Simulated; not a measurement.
# Os8Zr4, PBE: a self-consistent calculation at fixed positions

Program: an electronic-structure code (development build), plane waves with its own PAW datasets. The cell is strained, with displaced atoms. It was generated, and needn't be a real material.

## Input

Lengths are in Å, energies in eV and positions fractional. Keys for the starting density, mixing and convergence are left out.

```yaml
crystal:
  lattice:
    - [5.181409, -0.01033, -0.008735]
    - [-2.59965, 4.486963, -0.003793]
    - [-0.014352, -0.015482, 8.507992]
  atoms:
    - { symbol: Os, position: [0.785932, 0.610946, 0.260394] }
    - { symbol: Os, position: [0.166862, 0.84156, 0.737908] }
    - { symbol: Os, position: [0.359284, 0.177445, 0.232315] }
    - { symbol: Os, position: [0.19618, 0.412211, 0.737212] }
    - { symbol: Os, position: [0.853912, 0.188392, 0.244475] }
    - { symbol: Os, position: [0.653025, 0.821388, 0.757139] }
    - { symbol: Zr, position: [0.322649, 0.656173, 0.044835] }
    - { symbol: Zr, position: [0.64542, 0.301541, 0.545907] }
    - { symbol: Zr, position: [0.330721, 0.663412, 0.467432] }
    - { symbol: Zr, position: [0.643899, 0.34571, 0.951307] }
    - { symbol: Os, position: [0.998805, 0.008029, 0.974203] }
    - { symbol: Os, position: [0.012621, 0.997789, 0.495249] }
kpoints:
  mp_grid: { grid: [4, 4, 2], shift: [0.5, 0.5, 0.5] }
magnetization:
  spin_polarized: false
scf:
  occupations: { method: fermi_dirac }
  lower_state_search: "off"
hamiltonian:
  pseudopotentials: { kind: paw }
  xc: pbe
basis:
  ecutwfc: 420
```

## Result

- Free energy: -107812.4830 eV per cell, -8984.3736 eV per atom (its zero depends on the PAW datasets)
- Energy extrapolated to zero smearing: -107812.3128 eV per cell
- Valence electrons: 176
- k-points at the start of the run: 16
- Spin: not polarised

Electrons near each atom are the smooth valence density's integral over a sphere (radii in Å: Os 1.40, Zr 1.40). The spheres may overlap, only waves up to 11 Å⁻¹ are summed, and the values aren't ionic charges.

| Atom | Electrons |
|---|---|
| Os 1 | 15.38 |
| Os 2 | 15.47 |
| Os 3 | 15.36 |
| Os 4 | 15.57 |
| Os 5 | 15.18 |
| Os 6 | 15.50 |
| Zr 7 | 10.14 |
| Zr 8 | 10.18 |
| Zr 9 | 10.29 |
| Zr 10 | 10.20 |
| Os 11 | 15.16 |
| Os 12 | 15.10 |

Long-wave Fourier components of the smooth valence density, as its integral over the cell times exp(-iG·r), in electrons:

| h k l | d, Å | Re | Im |
|---|---|---|---|
| 0 0 1 | 8.508 | -0.91 | 3.10 |
| 1 -1 0 | 4.494 | 16.1 | -0.61 |
| 0 1 0 | 4.482 | 10.0 | -0.77 |
| 1 0 0 | 4.478 | 11.7 | -2.50 |
| 0 0 2 | 4.254 | -19.4 | -0.94 |
| 1 -1 -1 | 3.975 | 16.7 | 0.68 |
| 1 -1 1 | 3.972 | -12.1 | 1.01 |
| 0 1 -1 | 3.971 | 19.7 | -4.25 |
| 1 0 -1 | 3.970 | -17.2 | 0.48 |
| 0 1 1 | 3.959 | -20.5 | 0.52 |
| 1 0 1 | 3.955 | 14.2 | 2.58 |
| 1 0 -2 | 3.091 | 9.28 | -5.78 |
| 0 1 -2 | 3.091 | 9.51 | -2.64 |
| 1 -1 -2 | 3.091 | 2.52 | -6.09 |

This state isn't known to be the ground state.
